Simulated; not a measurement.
# Ca2H2Bi4, a composed functional: a self-consistent calculation at fixed positions

Program: an electronic-structure code (development build), plane waves with its own PAW datasets. The cell is a known structure type with other elements put in, then strained and with its atoms displaced. It was generated, and needn't be a real material.

## Input

Lengths are in Å, energies in eV and positions fractional. Keys for the starting density, mixing and convergence are left out.

```yaml
crystal:
  lattice:
    - [4.283821, -0.018429, 0.010847]
    - [-0.018429, 4.315342, 0.001116]
    - [0.026708, 0.002747, 10.647112]
  atoms:
    - { symbol: Ca, position: [0.961232, 0.4623, 0.72201] }
    - { symbol: Ca, position: [0.504526, 0.067129, 0.245115] }
    - { symbol: H, position: [0.007413, 0.00255, 0.984916] }
    - { symbol: H, position: [0.485444, 0.49266, 0.003849] }
    - { symbol: Bi, position: [0.008807, 0.993053, 0.518558] }
    - { symbol: Bi, position: [0.463768, 0.497552, 0.502689] }
    - { symbol: Bi, position: [0.970472, 0.466735, 0.152981] }
    - { symbol: Bi, position: [0.514733, 0.9253, 0.845523] }
kpoints:
  mp_grid: { grid: [3, 3, 1], shift: [0, 0, 0] }
magnetization:
  spin_polarized: false
scf:
  occupations: { method: fermi_dirac, width: 0.0526 }
hamiltonian:
  pseudopotentials: { kind: paw }
  xc: { preset: r2scan0, exx: 0.138 }
basis:
  ecutwfc: 500
```

## Result

The hybrid ran on the mesh above. Its free energy and density were then corrected to a 4×4×2 mesh, by adding the change that an r2SCAN run showed between the two meshes.

- Free energy: -53311.7844 eV per cell, -6663.9730 eV per atom (its zero depends on the PAW datasets)
- Valence electrons: 82
- k-points at the start of the run: 5
- Spin: not polarised

Electrons near each atom are the smooth valence density's integral over a sphere (radii in Å: Ca 1.40, H 0.66, Bi 1.40). The spheres may overlap, only waves up to 11 Å⁻¹ are summed, and the values aren't ionic charges.

| Atom | Electrons |
|---|---|
| Ca 1 | 8.50 |
| Ca 2 | 8.45 |
| H 3 | 0.47 |
| H 4 | 0.46 |
| Bi 5 | 13.01 |
| Bi 6 | 12.99 |
| Bi 7 | 12.88 |
| Bi 8 | 12.80 |

Long-wave Fourier components of the smooth valence density, as its integral over the cell times exp(-iG·r), in electrons:

| h k l | d, Å | Re | Im |
|---|---|---|---|
| 0 0 1 | 10.647 | -11.5 | 1.88 |
| 0 0 2 | 5.324 | 1.51 | -6.37 |
| 0 1 0 | 4.315 | -1.44 | -1.75 |
| 1 0 0 | 4.284 | -0.05 | 1.79 |
| 0 1 1 | 4.000 | -6.01 | 5.32 |
| 0 1 -1 | 3.998 | 7.70 | -2.83 |
| 1 0 1 | 3.981 | -2.12 | 1.82 |
| 1 0 -1 | 3.967 | -1.00 | 6.24 |
| 0 0 3 | 3.549 | -31.8 | 4.39 |
| 0 1 2 | 3.353 | -6.10 | 18.8 |
| 0 1 -2 | 3.351 | 5.92 | -12.4 |
| 1 0 2 | 3.346 | 1.81 | -24.6 |
| 1 0 -2 | 3.329 | -0.41 | 14.5 |
| 1 -1 0 | 3.053 | -8.26 | 3.19 |

This state isn't known to be the ground state.
